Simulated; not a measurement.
# Si2La2, PBE: a self-consistent calculation at fixed positions

Program: an electronic-structure code (development build), plane waves with its own PAW datasets. The cell is a known structure type with other elements put in, then strained and with its atoms displaced. It was generated, and needn't be a real material.

## Input

Lengths are in Å, energies in eV and positions fractional. Keys for the starting density, mixing and convergence are left out.

```yaml
crystal:
  lattice:
    - [4.455303, 0.082403, 0.029786]
    - [2.122358, -5.641105, 0.026716]
    - [-0.028172, 0.008752, -4.35088]
  atoms:
    - { symbol: Si, position: [0.404441, 0.167557, 0.796327] }
    - { symbol: Si, position: [0.568868, 0.852559, 0.284783] }
    - { symbol: La, position: [0.110249, 0.705212, 0.740547] }
    - { symbol: La, position: [0.887537, 0.257763, 0.221658] }
kpoints:
  mp_grid: { grid: [4, 3, 4], shift: [0.5, 0.0, 0.5] }
magnetization:
  spin_polarized: false
scf:
  occupations: { method: cold, width: 0.2468 }
  lower_state_search: "off"
hamiltonian:
  pseudopotentials: { kind: paw }
  xc: pbe
basis:
  ecutwfc: 420
```

## Result

- Free energy: -13774.0584 eV per cell, -3443.5146 eV per atom (its zero depends on the PAW datasets)
- Energy extrapolated to zero smearing: -13774.0497 eV per cell
- Valence electrons: 30
- k-points at the start of the run: 24
- Spin: not polarised

Electrons near each atom are the smooth valence density's integral over a sphere (radii in Å: Si 1.40, La 1.40). The spheres may overlap, only waves up to 11 Å⁻¹ are summed, and the values aren't ionic charges.

| Atom | Electrons |
|---|---|
| Si 1 | 3.20 |
| Si 2 | 3.15 |
| La 3 | 8.21 |
| La 4 | 8.24 |

Long-wave Fourier components of the smooth valence density, as its integral over the cell times exp(-iG·r), in electrons:

| h k l | d, Å | Re | Im |
|---|---|---|---|
| 0 1 0 | 5.679 | 0.56 | -0.53 |
| 0 0 1 | 4.351 | 0.94 | 0.02 |
| 1 0 0 | 4.199 | 5.92 | -0.25 |
| 1 1 0 | 4.094 | 2.56 | 0.70 |
| 0 1 -1 | 3.461 | 7.10 | -0.56 |
| 0 1 1 | 3.446 | -6.95 | -3.20 |
| 1 0 -1 | 3.038 | -5.94 | 0.10 |
| 1 0 1 | 3.005 | 6.41 | 0.47 |
| 1 1 -1 | 3.002 | 7.91 | 0.31 |
| 1 1 1 | 2.961 | -7.20 | -1.27 |
| 1 -1 0 | 2.939 | -5.75 | 0.63 |
| 0 2 0 | 2.840 | -7.54 | -1.45 |
| 1 2 0 | 2.833 | -6.59 | -1.58 |
| 1 -1 -1 | 2.441 | -4.23 | 0.47 |

This state isn't known to be the ground state.
